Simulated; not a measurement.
# Ge2NaCd2, PBE: a self-consistent calculation at fixed positions

Program: an electronic-structure code (development build), plane waves with its own PAW datasets. The cell is a known structure type with other elements put in, then strained and with its atoms displaced. It was generated, and needn't be a real material.

## Input

Lengths are in Å, energies in eV and positions fractional. Keys for the starting density, mixing and convergence are left out.

```yaml
crystal:
  lattice:
    - [0.001102, 4.440451, -0.033902]
    - [4.364671, 0.001102, -0.048689]
    - [2.245626, 2.264462, -5.775701]
  atoms:
    - { symbol: Ge, position: [0.416329, 0.40395, 0.22595] }
    - { symbol: Ge, position: [0.591376, 0.63984, 0.757737] }
    - { symbol: Na, position: [0.998558, 0.022763, 0.013764] }
    - { symbol: Cd, position: [0.758196, 0.24692, 0.468415] }
    - { symbol: Cd, position: [0.270788, 0.743098, 0.504364] }
kpoints:
  mp_grid: { grid: [5, 5, 3], shift: [0.0, 0.0, 0.5] }
magnetization:
  spin_polarized: false
scf:
  occupations: { method: fermi_dirac }
  lower_state_search: "off"
hamiltonian:
  pseudopotentials: { kind: paw }
  xc: pbe
basis:
  ecutwfc: 420
```

## Result

- Free energy: -26584.8406 eV per cell, -5316.9681 eV per atom (its zero depends on the PAW datasets)
- Energy extrapolated to zero smearing: -26584.8205 eV per cell
- Valence electrons: 77
- k-points at the start of the run: 38
- Spin: not polarised

Electrons near each atom are the smooth valence density's integral over a sphere (radii in Å: Ge 1.40, Na 1.40, Cd 1.40). The spheres may overlap, only waves up to 11 Å⁻¹ are summed, and the values aren't ionic charges.

| Atom | Electrons |
|---|---|
| Ge 1 | 12.99 |
| Ge 2 | 12.96 |
| Na 3 | 8.20 |
| Cd 4 | 18.92 |
| Cd 5 | 18.91 |

Long-wave Fourier components of the smooth valence density, as its integral over the cell times exp(-iG·r), in electrons:

| h k l | d, Å | Re | Im |
|---|---|---|---|
| 0 0 1 | 5.733 | -24.5 | -3.56 |
| 1 0 1 | 4.162 | -1.46 | -0.97 |
| 1 0 0 | 4.119 | -13.1 | 0.65 |
| 0 1 1 | 4.109 | -12.7 | -0.62 |
| 0 1 0 | 4.049 | -9.47 | 1.19 |
| 1 1 1 | 3.113 | -1.48 | -4.32 |
| 1 -1 0 | 3.112 | -1.48 | 6.58 |
| 1 0 2 | 2.919 | 13.5 | -0.53 |
| 0 1 2 | 2.907 | 22.9 | -1.30 |
| 1 0 -1 | 2.875 | 12.8 | 0.34 |
| 0 0 2 | 2.866 | 13.0 | 1.29 |
| 0 1 -1 | 2.844 | 20.7 | -2.66 |
| 1 1 2 | 2.766 | 29.0 | 0.87 |
| 1 -1 -1 | 2.741 | 36.0 | -3.37 |

This state isn't known to be the ground state.
